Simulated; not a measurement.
# Si2PrP2, PBE: a self-consistent calculation at fixed positions

Program: an electronic-structure code (development build), plane waves with its own PAW datasets. The cell is a known structure type with other elements put in, then strained and with its atoms displaced. It was generated, and needn't be a real material.

## Input

Lengths are in Å, energies in eV and positions fractional. Keys for the starting density, mixing and convergence are left out.

```yaml
crystal:
  lattice:
    - [-0.011359, 4.172077, 0.021488]
    - [4.229015, -0.011359, -0.012512]
    - [2.124484, 2.053471, -5.23299]
  atoms:
    - { symbol: Si, position: [0.365808, 0.350103, 0.263512] }
    - { symbol: Si, position: [0.608013, 0.637759, 0.753422] }
    - { symbol: Pr, position: [0.940357, 0.967807, 0.004544] }
    - { symbol: P, position: [0.774321, 0.259955, 0.514589] }
    - { symbol: P, position: [0.274467, 0.731405, 0.527619] }
kpoints:
  mp_grid: { grid: [5, 5, 4], shift: [0.5, 0.0, 0.0] }
magnetization:
  spin_polarized: false
scf:
  occupations: { method: fermi_dirac }
  lower_state_search: "off"
hamiltonian:
  pseudopotentials: { kind: paw }
  xc: pbe
basis:
  ecutwfc: 420
```

## Result

- Free energy: -9717.6030 eV per cell, -1943.5206 eV per atom (its zero depends on the PAW datasets)
- Energy extrapolated to zero smearing: -9717.3895 eV per cell
- Valence electrons: 31
- k-points at the start of the run: 51
- Spin: not polarised

Electrons near each atom are the smooth valence density's integral over a sphere (radii in Å: Si 1.40, Pr 1.40, P 1.39). The spheres may overlap, only waves up to 11 Å⁻¹ are summed, and the values aren't ionic charges.

| Atom | Electrons |
|---|---|
| Si 1 | 3.40 |
| Si 2 | 3.59 |
| Pr 3 | 10.43 |
| P 4 | 4.63 |
| P 5 | 4.69 |

Long-wave Fourier components of the smooth valence density, as its integral over the cell times exp(-iG·r), in electrons:

| h k l | d, Å | Re | Im |
|---|---|---|---|
| 0 0 1 | 5.237 | 2.27 | 0.70 |
| 0 1 1 | 3.929 | 4.88 | 1.38 |
| 0 1 0 | 3.913 | 4.63 | 1.47 |
| 1 0 0 | 3.889 | 4.31 | 2.60 |
| 1 0 1 | 3.862 | 4.80 | 2.49 |
| 1 -1 0 | 2.978 | 4.06 | 1.71 |
| 1 1 1 | 2.962 | 3.35 | 3.94 |
| 0 1 2 | 2.700 | 5.63 | 0.65 |
| 1 0 -1 | 2.691 | 5.22 | 2.00 |
| 0 1 -1 | 2.685 | 6.07 | 1.22 |
| 1 0 2 | 2.664 | 5.22 | 1.54 |
| 0 0 2 | 2.619 | 5.60 | -0.79 |
| 1 -1 -1 | 2.602 | 6.93 | 0.74 |
| 1 1 0 | 2.582 | 5.89 | 2.02 |

This state isn't known to be the ground state.
